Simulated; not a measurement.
# GaH2, PBE: a self-consistent calculation at fixed positions

Program: an electronic-structure code (development build), plane waves with its own PAW datasets. The cell is a known structure type with other elements put in, then strained and with its atoms displaced. It was generated, and needn't be a real material.

## Input

Lengths are in Å, energies in eV and positions fractional. Keys for the starting density, mixing and convergence are left out.

```yaml
crystal:
  lattice:
    - [-0.023252, 2.271738, 2.285647]
    - [2.270564, -0.030175, 2.292571]
    - [2.256275, 2.264373, -0.015886]
  atoms:
    - { symbol: Ga, position: [0.012273, 0.066975, 0.914586] }
    - { symbol: H, position: [0.271792, 0.246913, 0.277388] }
    - { symbol: H, position: [0.776404, 0.695054, 0.762275] }
kpoints:
  mp_grid: { grid: [7, 7, 7], shift: [0.0, 0.5, 0.0] }
magnetization:
  spin_polarized: false
scf:
  occupations: { method: fermi_dirac }
  lower_state_search: "off"
hamiltonian:
  pseudopotentials: { kind: paw }
  xc: pbe
basis:
  ecutwfc: 420
```

## Result

- Free energy: -3813.1343 eV per cell, -1271.0448 eV per atom (its zero depends on the PAW datasets)
- Energy extrapolated to zero smearing: -3813.1273 eV per cell
- Valence electrons: 15
- k-points at the start of the run: 172
- Spin: not polarised

Electrons near each atom are the smooth valence density's integral over a sphere (radii in Å: Ga 1.40, H 0.66). The spheres may overlap, only waves up to 11 Å⁻¹ are summed, and the values aren't ionic charges.

| Atom | Electrons |
|---|---|
| Ga 1 | 12.21 |
| H 2 | 0.69 |
| H 3 | 0.69 |

Long-wave Fourier components of the smooth valence density, as its integral over the cell times exp(-iG·r), in electrons:

| h k l | d, Å | Re | Im |
|---|---|---|---|
| 0 1 0 | 2.658 | 7.51 | -3.48 |
| 1 0 0 | 2.648 | 8.45 | -0.66 |
| 0 0 1 | 2.636 | 7.17 | 4.29 |
| 1 1 1 | 2.612 | 8.62 | 0.30 |
| 1 1 0 | 2.297 | 5.64 | -3.74 |
| 1 0 1 | 2.283 | 5.79 | 3.75 |
| 0 1 1 | 2.275 | 6.49 | 0.82 |
| 0 1 -1 | 1.627 | 3.92 | -4.54 |
| 1 -1 0 | 1.625 | 6.05 | 1.74 |
| 1 0 -1 | 1.620 | 5.36 | -3.34 |
| 1 2 1 | 1.613 | 5.93 | -2.09 |
| 2 1 1 | 1.611 | 6.38 | -0.37 |
| 1 1 2 | 1.598 | 5.38 | 2.98 |
| 1 2 0 | 1.387 | 3.11 | -3.88 |

This state isn't known to be the ground state.
